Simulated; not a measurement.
# B2Tb, PBE0: a self-consistent calculation at fixed positions

Program: an electronic-structure code (development build), plane waves with its own PAW datasets. The cell matches entry 1510844 of the Crystallography Open Database, at 1.000 times its volume per atom.

## Input

Lengths are in Å, energies in eV and positions fractional. Keys for the starting density, mixing and convergence are left out.

```yaml
crystal:
  lattice:
    - [3.296763, 0.0, 0.0]
    - [-1.648382, 2.855081, 0.0]
    - [0.0, 0.0, 3.889347]
  atoms:
    - { symbol: B, position: [0.3333, 0.6667, 0.5] }
    - { symbol: B, position: [0.6666, 0.3333, 0.5] }
    - { symbol: Tb, position: [0.0, 0.0, 0.0], spin: 6.0 }
kpoints:
  mp_grid: { grid: [4, 4, 3], shift: [0, 0, 0] }
magnetization:
  spin_polarized: true
scf:
  occupations: { method: fermi_dirac }
hamiltonian:
  pseudopotentials: { kind: paw }
  xc: pbe0
basis:
  ecutwfc: 420
```

## Result

The hybrid ran on the mesh above. Its free energy and density were then corrected to a 6×6×5 mesh, by adding the change that a PBE run showed between the two meshes.

- Free energy: -10257.5599 eV per cell, -3419.1866 eV per atom (its zero depends on the PAW datasets)
- Valence electrons: 25
- k-points at the start of the run: 14
- Spin: collinear
- Total spin moment of the cell: about 6.1 μB

Electrons near each atom are the smooth valence density's integral over a sphere (radii in Å: B 1.15, Tb 1.40). The spheres may overlap, only waves up to 11 Å⁻¹ are summed, and the values aren't ionic charges. The spin moments are the program's own, from other spheres that don't overlap.

| Atom | Electrons | Spin moment, μB |
|---|---|---|
| B 1 | 2.96 | -0.04 |
| B 2 | 2.96 | -0.04 |
| Tb 3 | 16.92 | 6.05 |

Long-wave Fourier components of the smooth valence density, as its integral over the cell times exp(-iG·r), in electrons:

| h k l | d, Å | Re | Im |
|---|---|---|---|
| 0 0 1 | 3.889 | 9.83 | 0.00 |
| 0 1 0 | 2.855 | 9.71 | 0.00 |
| 1 0 0 | 2.855 | 9.71 | 0.00 |
| 1 -1 0 | 2.855 | 9.71 | 0.00 |
| 0 1 1 | 2.301 | 9.78 | 0.00 |
| 0 1 -1 | 2.301 | 9.78 | 0.00 |
| 1 0 1 | 2.301 | 9.77 | 0.00 |
| 1 0 -1 | 2.301 | 9.77 | 0.00 |
| 1 -1 1 | 2.301 | 9.77 | 0.00 |
| 1 -1 -1 | 2.301 | 9.77 | 0.00 |
| 0 0 2 | 1.945 | 8.03 | 0.00 |
| 1 1 0 | 1.648 | 5.74 | 0.00 |
| 1 -2 0 | 1.648 | 5.74 | 0.00 |
| 2 -1 0 | 1.648 | 5.76 | 0.00 |

This state isn't known to be the ground state. A hybrid can settle in a wrong state on a partly filled d or f shell, so these values are doubtful.
